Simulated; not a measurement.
# Rh4Y2, a composed functional: a self-consistent calculation at fixed positions

Program: an electronic-structure code (development build), plane waves with its own PAW datasets. The cell is strained, with displaced atoms. It was generated, and needn't be a real material.

## Input

Lengths are in Å, energies in eV and positions fractional. Keys for the starting density, mixing and convergence are left out.

```yaml
crystal:
  lattice:
    - [-0.004138, 3.832405, 3.820546]
    - [3.829552, -0.002232, 3.81864]
    - [3.890697, 3.891644, -0.063376]
  atoms:
    - { symbol: Rh, position: [0.593522, 0.639453, 0.599068] }
    - { symbol: Rh, position: [0.095159, 0.669247, 0.614866] }
    - { symbol: Rh, position: [0.568716, 0.62786, 0.102927] }
    - { symbol: Rh, position: [0.653996, 0.104098, 0.633742] }
    - { symbol: "Y", position: [0.97957, 0.067734, 0.96866] }
    - { symbol: "Y", position: [0.262791, 0.291878, 0.233883] }
kpoints:
  mp_grid: { grid: [4, 4, 4], shift: [0.0, 0.5, 0.0] }
magnetization:
  spin_polarized: false
scf:
  occupations: { method: gaussian, width: 0.0343 }
  lower_state_search: "off"
hamiltonian:
  pseudopotentials: { kind: paw }
  xc:
    exchange: { pbe: { weight: 1.0, kappa: 1.236, mu: 0.1226 } }
    correlation: { pbe: { weight: 1.0, beta: 0.074 } }
basis:
  ecutwfc: 420
```

## Result

- Free energy: -32891.8951 eV per cell, -5481.9825 eV per atom (its zero depends on the PAW datasets)
- Energy extrapolated to zero smearing: -32891.8936 eV per cell
- Valence electrons: 90
- k-points at the start of the run: 32
- Spin: not polarised

Electrons near each atom are the smooth valence density's integral over a sphere (radii in Å: Rh 1.40, Y 1.40). The spheres may overlap, only waves up to 11 Å⁻¹ are summed, and the values aren't ionic charges.

| Atom | Electrons |
|---|---|
| Rh 1 | 16.21 |
| Rh 2 | 16.30 |
| Rh 3 | 16.26 |
| Rh 4 | 16.29 |
| Y 5 | 8.88 |
| Y 6 | 8.92 |

Long-wave Fourier components of the smooth valence density, as its integral over the cell times exp(-iG·r), in electrons:

| h k l | d, Å | Re | Im |
|---|---|---|---|
| 0 0 1 | 4.527 | -11.5 | 13.0 |
| 1 0 0 | 4.435 | -13.4 | 10.3 |
| 0 1 0 | 4.432 | -9.21 | 13.6 |
| 1 1 1 | 4.428 | -8.65 | -12.6 |
| 1 0 1 | 3.862 | -8.06 | 1.28 |
| 0 1 1 | 3.861 | -4.39 | -0.24 |
| 1 1 0 | 3.850 | 7.47 | 1.01 |
| 1 1 2 | 2.751 | 11.8 | -11.3 |
| 1 0 -1 | 2.750 | 9.39 | -5.44 |
| 0 1 -1 | 2.749 | 7.46 | -10.5 |
| 1 -1 0 | 2.711 | 8.77 | 8.17 |
| 2 1 1 | 2.706 | 6.46 | -2.90 |
| 1 2 1 | 2.704 | 6.56 | -5.12 |
| 1 0 2 | 2.352 | 9.78 | 18.4 |

This state isn't known to be the ground state.
